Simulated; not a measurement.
# In4Sr2Te8Si, a composed functional: a self-consistent calculation at fixed positions

Program: an electronic-structure code (development build), plane waves with its own PAW datasets. The cell is a crystal's, with a point defect. It was generated, and needn't be a real material.

## Input

Lengths are in Å, energies in eV and positions fractional. Keys for the starting density, mixing and convergence are left out.

```yaml
crystal:
  lattice:
    - [3.300712, 5.626917, -0.00022]
    - [3.318824, -5.637422, -0.049965]
    - [0.086625, -0.0498, -11.226435]
  atoms:
    - { symbol: In, position: [0.229961, 0.75664, 0.999886] }
    - { symbol: In, position: [0.750076, 0.205091, 0.007695] }
    - { symbol: In, position: [0.753873, 0.242719, 0.494774] }
    - { symbol: In, position: [0.217236, 0.758359, 0.509093] }
    - { symbol: Sr, position: [0.512968, 0.533274, 0.752394] }
    - { symbol: Sr, position: [0.49248, 0.489864, 0.252251] }
    - { symbol: Te, position: [0.678589, 0.800782, 0.009825] }
    - { symbol: Te, position: [0.359174, 0.238685, 0.005222] }
    - { symbol: Te, position: [0.791621, 0.681144, 0.494446] }
    - { symbol: Te, position: [0.248886, 0.359733, 0.516981] }
    - { symbol: Te, position: [0.542634, 0.024944, 0.673072] }
    - { symbol: Te, position: [0.014164, 0.509956, 0.816238] }
    - { symbol: Te, position: [0.527975, 0.041388, 0.31681] }
    - { symbol: Te, position: [0.004731, 0.486247, 0.198347] }
    - { symbol: Si, position: [0.976488, 0.039644, 0.803649] }
kpoints:
  mp_grid: { grid: [3, 3, 2], shift: [0.5, 0.5, 0.5] }
magnetization:
  spin_polarized: false
scf:
  occupations: { method: fermi_dirac }
  lower_state_search: "off"
hamiltonian:
  pseudopotentials: { kind: paw }
  xc: { exchange: { pbe: 0.78, slater: 0.22 }, correlation: vwn5 }
basis:
  ecutwfc: 420
```

## Result

- Free energy: -86144.3896 eV per cell, -5742.9593 eV per atom (its zero depends on the PAW datasets)
- Energy extrapolated to zero smearing: -86144.3134 eV per cell
- Valence electrons: 204
- k-points at the start of the run: 9
- Spin: not polarised

Electrons near each atom are the smooth valence density's integral over a sphere (radii in Å: In 1.40, Sr 1.40, Te 1.40, Si 1.40). The spheres may overlap, only waves up to 11 Å⁻¹ are summed, and the values aren't ionic charges.

| Atom | Electrons |
|---|---|
| In 1 | 11.66 |
| In 2 | 11.76 |
| In 3 | 11.86 |
| In 4 | 11.67 |
| Sr 5 | 8.13 |
| Sr 6 | 8.10 |
| Te 7 | 14.38 |
| Te 8 | 14.30 |
| Te 9 | 14.34 |
| Te 10 | 14.29 |
| Te 11 | 14.39 |
| Te 12 | 14.28 |
| Te 13 | 14.37 |
| Te 14 | 14.26 |
| Si 15 | 2.89 |

Long-wave Fourier components of the smooth valence density, as its integral over the cell times exp(-iG·r), in electrons:

| h k l | d, Å | Re | Im |
|---|---|---|---|
| 0 0 1 | 11.225 | -1.05 | 1.85 |
| 0 1 0 | 5.714 | -17.5 | -3.91 |
| 1 0 0 | 5.699 | -18.9 | 6.52 |
| 1 -1 0 | 5.632 | -38.0 | 3.47 |
| 0 0 2 | 5.613 | 42.6 | -3.09 |
| 0 1 1 | 5.129 | -2.80 | 1.71 |
| 1 0 1 | 5.099 | 4.98 | 1.93 |
| 1 0 -1 | 5.064 | 0.79 | -4.22 |
| 0 1 -1 | 5.056 | 5.36 | -1.62 |
| 1 -1 -1 | 5.052 | 5.41 | 0.79 |
| 1 -1 1 | 5.016 | -2.03 | 6.93 |
| 0 1 2 | 4.040 | 8.52 | 2.95 |
| 1 0 2 | 4.016 | -0.15 | 3.02 |
| 1 -1 -2 | 3.993 | 11.4 | -2.53 |

This state isn't known to be the ground state.
